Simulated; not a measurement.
# C4H10, a composed functional: a self-consistent calculation at fixed positions

Program: an electronic-structure code (development build), plane waves with its own PAW datasets. The system is an isolated atom, molecule or cluster in a periodic box.

## Input

Lengths are in Å, energies in eV and positions fractional. Keys for the starting density, mixing and convergence are left out.

```yaml
crystal:
  lattice:
    - [12.380985, 0.0, 0.0]
    - [0.0, 11.035987, 0.0]
    - [0.0, 0.0, 10.41264]
  atoms:
    - { symbol: C, position: [0.428172752, 0.471637854, 0.460737754] }
    - { symbol: C, position: [0.528073516, 0.426550326, 0.535266792] }
    - { symbol: C, position: [0.61004418, 0.523217644, 0.52364787] }
    - { symbol: C, position: [0.382977082, 0.574677685, 0.51761486] }
    - { symbol: H, position: [0.448506391, 0.492346069, 0.364781575] }
    - { symbol: H, position: [0.37277055, 0.389893421, 0.460745747] }
    - { symbol: H, position: [0.504804856, 0.427526162, 0.635218425] }
    - { symbol: H, position: [0.554284389, 0.344177567, 0.496935445] }
    - { symbol: H, position: [0.628797493, 0.557168954, 0.42377946] }
    - { symbol: H, position: [0.599471202, 0.601213513, 0.575439294] }
    - { symbol: H, position: [0.693211873, 0.491879136, 0.552100595] }
    - { symbol: H, position: [0.306788127, 0.594866501, 0.467601464] }
    - { symbol: H, position: [0.348988112, 0.552358993, 0.615889358] }
    - { symbol: H, position: [0.428871102, 0.655822433, 0.522393958] }
kpoints:
  mp_grid: { grid: [1, 1, 1], shift: [0.0, 0.0, 0.0] }
magnetization:
  spin_polarized: false
scf:
  occupations: { method: gaussian, width: 0.0385 }
  lower_state_search: "off"
hamiltonian:
  pseudopotentials: { kind: paw }
  xc: { exchange: { rpbe: 0.7, pbe: 0.3 }, correlation: lyp }
basis:
  ecutwfc: 420
```

## Result

- Free energy: -1168.6954 eV per cell, -83.4782 eV per atom (its zero depends on the PAW datasets)
- Energy extrapolated to zero smearing: -1168.6954 eV per cell
- Valence electrons: 26
- k-points at the start of the run: 1
- Spin: not polarised

Electrons near each atom are the smooth valence density's integral over a sphere (radii in Å: C 1.06, H 0.66). The spheres may overlap, only waves up to 11 Å⁻¹ are summed, and the values aren't ionic charges.

| Atom | Electrons |
|---|---|
| C 1 | 4.84 |
| C 2 | 4.77 |
| C 3 | 4.70 |
| C 4 | 4.81 |
| H 5 | 0.94 |
| H 6 | 0.85 |
| H 7 | 0.90 |
| H 8 | 0.95 |
| H 9 | 0.84 |
| H 10 | 0.98 |
| H 11 | 0.85 |
| H 12 | 0.88 |
| H 13 | 0.84 |
| H 14 | 0.92 |

Long-wave Fourier components of the smooth valence density, as its integral over the cell times exp(-iG·r), in electrons:

| h k l | d, Å | Re | Im |
|---|---|---|---|
| 1 0 0 | 12.381 | -20.2 | -1.73 |
| 0 1 0 | 11.036 | -22.5 | 0.54 |
| 0 0 1 | 10.413 | -23.4 | 1.53 |
| 1 1 0 | 8.238 | 18.6 | 1.66 |
| 1 -1 0 | 8.238 | 16.3 | 0.76 |
| 1 0 1 | 7.969 | 17.3 | 0.34 |
| 1 0 -1 | 7.969 | 19.0 | 2.63 |
| 0 1 1 | 7.574 | 20.0 | -1.78 |
| 0 1 -1 | 7.574 | 20.5 | 0.68 |
| 1 1 1 | 6.461 | -15.9 | -0.07 |
| 1 1 -1 | 6.461 | -17.7 | -2.63 |
| 1 -1 1 | 6.461 | -13.8 | -0.22 |
| 1 -1 -1 | 6.461 | -15.2 | -1.11 |
| 2 0 0 | 6.191 | 7.90 | 2.22 |

This state isn't known to be the ground state.
